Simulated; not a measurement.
# In2Tb4, r2SCAN: a self-consistent calculation at fixed positions

Program: an electronic-structure code (development build), plane waves with its own PAW datasets. The cell is strained, with displaced atoms. It was generated, and needn't be a real material.

## Input

Lengths are in Å, energies in eV and positions fractional. Keys for the starting density, mixing and convergence are left out.

```yaml
crystal:
  lattice:
    - [5.36044, -0.085937, -0.051393]
    - [-2.754644, 4.521985, 0.082589]
    - [-0.064337, 0.08224, 6.530612]
  atoms:
    - { symbol: In, position: [0.394805, 0.66994, 0.245054] }
    - { symbol: In, position: [0.713382, 0.347639, 0.755293] }
    - { symbol: Tb, position: [0.357973, 0.694829, 0.759201], spin: 6.0 }
    - { symbol: Tb, position: [0.663311, 0.341907, 0.282583], spin: 6.0 }
    - { symbol: Tb, position: [0.999925, 0.972831, 0.998689], spin: 6.0 }
    - { symbol: Tb, position: [0.010845, 0.003035, 0.501437], spin: 6.0 }
kpoints:
  mp_grid: { grid: [4, 4, 3], shift: [0.0, 0.5, 0.0] }
magnetization:
  spin_polarized: true
scf:
  occupations: { method: fermi_dirac, width: 0.1156 }
hamiltonian:
  pseudopotentials: { kind: paw }
  xc: r2scan
basis:
  ecutwfc: 500
```

## Result

- Free energy: -51053.5431 eV per cell, -8508.9239 eV per atom (its zero depends on the PAW datasets)
- Energy extrapolated to zero smearing: -51053.4217 eV per cell
- Valence electrons: 102
- k-points at the start of the run: 24
- Spin: collinear
- Total spin moment of the cell: about 26.1 μB

Electrons near each atom are the smooth valence density's integral over a sphere (radii in Å: In 1.40, Tb 1.40). The spheres may overlap, only waves up to 11 Å⁻¹ are summed, and the values aren't ionic charges. The spin moments are the program's own, from other spheres that don't overlap.

| Atom | Electrons | Spin moment, μB |
|---|---|---|
| In 1 | 11.70 | -0.07 |
| In 2 | 11.70 | -0.09 |
| Tb 3 | 16.80 | 6.17 |
| Tb 4 | 16.81 | 6.13 |
| Tb 5 | 16.78 | 6.32 |
| Tb 6 | 16.80 | 6.39 |

Long-wave Fourier components of the smooth valence density, as its integral over the cell times exp(-iG·r), in electrons:

| h k l | d, Å | Re | Im |
|---|---|---|---|
| 0 0 1 | 6.528 | -1.70 | 0.61 |
| 1 -1 0 | 4.664 | 6.99 | -1.51 |
| 1 0 0 | 4.533 | 2.27 | 3.78 |
| 0 1 0 | 4.476 | 5.51 | 4.34 |
| 1 -1 -1 | 3.849 | 7.87 | 7.32 |
| 1 -1 1 | 3.743 | -7.09 | -4.10 |
| 0 1 1 | 3.735 | -7.43 | 7.52 |
| 1 0 -1 | 3.729 | -6.49 | -5.60 |
| 1 0 1 | 3.718 | 7.80 | 1.86 |
| 0 1 -1 | 3.650 | 8.76 | 3.46 |
| 0 0 2 | 3.264 | -15.3 | 6.25 |
| 1 -1 -2 | 2.712 | 32.6 | -1.46 |
| 2 -1 0 | 2.679 | 52.2 | -11.2 |
| 0 1 2 | 2.669 | 39.5 | -3.33 |

This state isn't known to be the ground state. An open f shell has many self-consistent states, and a run often ends in a higher one.
